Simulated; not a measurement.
# Ho2Ni4F8, PBE: a self-consistent calculation at fixed positions

Program: an electronic-structure code (development build), plane waves with its own PAW datasets. The cell is a known structure type with other elements put in, at an estimated volume. It was generated, and needn't be a real material.

## Input

Lengths are in Å, energies in eV and positions fractional. Keys for the starting density, mixing and convergence are left out.

```yaml
crystal:
  lattice:
    - [-4.688765, 0.0, 0.0]
    - [2.344382, 0.0, 8.558702]
    - [2.344382, 4.315943, 0.0]
  atoms:
    - { symbol: Ho, position: [0.625, 0.25, 0.25] }
    - { symbol: Ho, position: [0.375, 0.75, 0.75] }
    - { symbol: Ni, position: [0.00541, 0.01082, 0.25] }
    - { symbol: Ni, position: [0.24459, 0.48918, 0.25] }
    - { symbol: Ni, position: [0.99459, 0.98918, 0.75] }
    - { symbol: Ni, position: [0.75541, 0.51082, 0.75] }
    - { symbol: F, position: [0.32329, 0.13734, 0.63626] }
    - { symbol: F, position: [0.81405, 0.13734, 0.86374] }
    - { symbol: F, position: [0.04969, 0.36266, 0.86374] }
    - { symbol: F, position: [0.31297, 0.36266, 0.63626] }
    - { symbol: F, position: [0.67671, 0.86266, 0.36374] }
    - { symbol: F, position: [0.18595, 0.86266, 0.13626] }
    - { symbol: F, position: [0.95031, 0.63734, 0.13626] }
    - { symbol: F, position: [0.68703, 0.63734, 0.36374] }
kpoints:
  mp_grid: { grid: [5, 2, 4], shift: [0.0, 0.5, 0.0] }
magnetization:
  spin_polarized: false
scf:
  occupations: { method: fermi_dirac }
  lower_state_search: "off"
hamiltonian:
  pseudopotentials: { kind: paw }
  xc: pbe
basis:
  ecutwfc: 420
```

## Result

- Free energy: -52452.5951 eV per cell, -3746.6139 eV per atom (its zero depends on the PAW datasets)
- Energy extrapolated to zero smearing: -52451.5849 eV per cell
- Valence electrons: 170
- k-points at the start of the run: 20
- Spin: not polarised

Electrons near each atom are the smooth valence density's integral over a sphere (radii in Å: Ho 1.40, Ni 1.38, F 0.96). The spheres may overlap, only waves up to 11 Å⁻¹ are summed, and the values aren't ionic charges.

| Atom | Electrons |
|---|---|
| Ho 1 | 18.77 |
| Ho 2 | 18.77 |
| Ni 3 | 17.87 |
| Ni 4 | 17.87 |
| Ni 5 | 17.87 |
| Ni 6 | 17.87 |
| F 7 | 6.71 |
| F 8 | 6.71 |
| F 9 | 6.71 |
| F 10 | 6.71 |
| F 11 | 6.71 |
| F 12 | 6.71 |
| F 13 | 6.71 |
| F 14 | 6.71 |

Long-wave Fourier components of the smooth valence density, as its integral over the cell times exp(-iG·r), in electrons:

| h k l | d, Å | Re | Im |
|---|---|---|---|
| 0 2 0 | 4.279 | 20.9 | 0.00 |
| 1 0 -1 | 4.006 | 15.2 | 0.00 |
| 1 -1 -1 | 4.006 | -15.2 | 0.00 |
| 1 0 0 | 4.006 | 15.2 | 0.00 |
| 1 -1 0 | 4.006 | 15.2 | 0.00 |
| 0 1 1 | 3.854 | -7.60 | 0.00 |
| 0 1 -1 | 3.854 | 7.60 | 0.00 |
| 1 -2 -1 | 3.340 | 30.7 | 0.00 |
| 1 1 0 | 3.340 | 30.7 | 0.00 |
| 1 1 -1 | 3.340 | -30.7 | 0.00 |
| 1 -2 0 | 3.340 | 30.7 | 0.00 |
| 1 2 0 | 2.633 | 58.6 | 0.00 |
| 1 2 -1 | 2.633 | 58.6 | 0.00 |
| 1 -3 0 | 2.633 | 58.6 | 0.00 |

This state isn't known to be the ground state.
